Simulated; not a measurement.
# Os3SmB, PBE: a self-consistent calculation at fixed positions

Program: an electronic-structure code (development build), plane waves with its own PAW datasets. The cell is a known structure type with other elements put in, then strained and with its atoms displaced. It was generated, and needn't be a real material.

## Input

Lengths are in Å, energies in eV and positions fractional. Keys for the starting density, mixing and convergence are left out.

```yaml
crystal:
  lattice:
    - [4.315683, -0.021731, -0.001995]
    - [-0.021731, 4.292028, 0.000879]
    - [-0.001995, 0.000879, 4.294442]
  atoms:
    - { symbol: Os, position: [0.99557, 0.511202, 0.452338] }
    - { symbol: Os, position: [0.548626, 0.960885, 0.488959] }
    - { symbol: Os, position: [0.506355, 0.551996, 0.030256] }
    - { symbol: Sm, position: [0.005069, 0.997818, 0.054333] }
    - { symbol: B, position: [0.456473, 0.536137, 0.500704] }
kpoints:
  mp_grid: { grid: [4, 4, 4], shift: [0.5, 0.0, 0.0] }
magnetization:
  spin_polarized: false
scf:
  occupations: { method: fermi_dirac }
  lower_state_search: "off"
hamiltonian:
  pseudopotentials: { kind: paw }
  xc: pbe
basis:
  ecutwfc: 420
```

## Result

- Free energy: -42548.0454 eV per cell, -8509.6091 eV per atom (its zero depends on the PAW datasets)
- Energy extrapolated to zero smearing: -42547.7139 eV per cell
- Valence electrons: 67
- k-points at the start of the run: 32
- Spin: not polarised

Electrons near each atom are the smooth valence density's integral over a sphere (radii in Å: Os 1.40, Sm 1.40, B 1.15). The spheres may overlap, only waves up to 11 Å⁻¹ are summed, and the values aren't ionic charges.

| Atom | Electrons |
|---|---|
| Os 1 | 15.00 |
| Os 2 | 15.10 |
| Os 3 | 14.97 |
| Sm 4 | 14.03 |
| B 5 | 3.86 |

Long-wave Fourier components of the smooth valence density, as its integral over the cell times exp(-iG·r), in electrons:

| h k l | d, Å | Re | Im |
|---|---|---|---|
| 1 0 0 | 4.316 | -1.88 | 3.51 |
| 0 0 1 | 4.294 | -2.82 | -10.6 |
| 0 1 0 | 4.292 | -2.15 | 8.30 |
| 1 -1 0 | 3.059 | 1.81 | 6.98 |
| 1 0 -1 | 3.046 | 0.29 | 0.83 |
| 1 0 1 | 3.043 | 0.81 | -5.81 |
| 0 1 1 | 3.036 | 1.91 | 0.58 |
| 0 1 -1 | 3.035 | -0.01 | -1.01 |
| 1 1 0 | 3.028 | 0.36 | -2.44 |
| 1 -1 -1 | 2.492 | 25.1 | -0.89 |
| 1 -1 1 | 2.490 | 25.8 | -3.08 |
| 1 1 -1 | 2.475 | 26.4 | -2.40 |
| 1 1 1 | 2.474 | 25.6 | -4.36 |
| 2 0 0 | 2.158 | 22.6 | -3.41 |

This state isn't known to be the ground state.
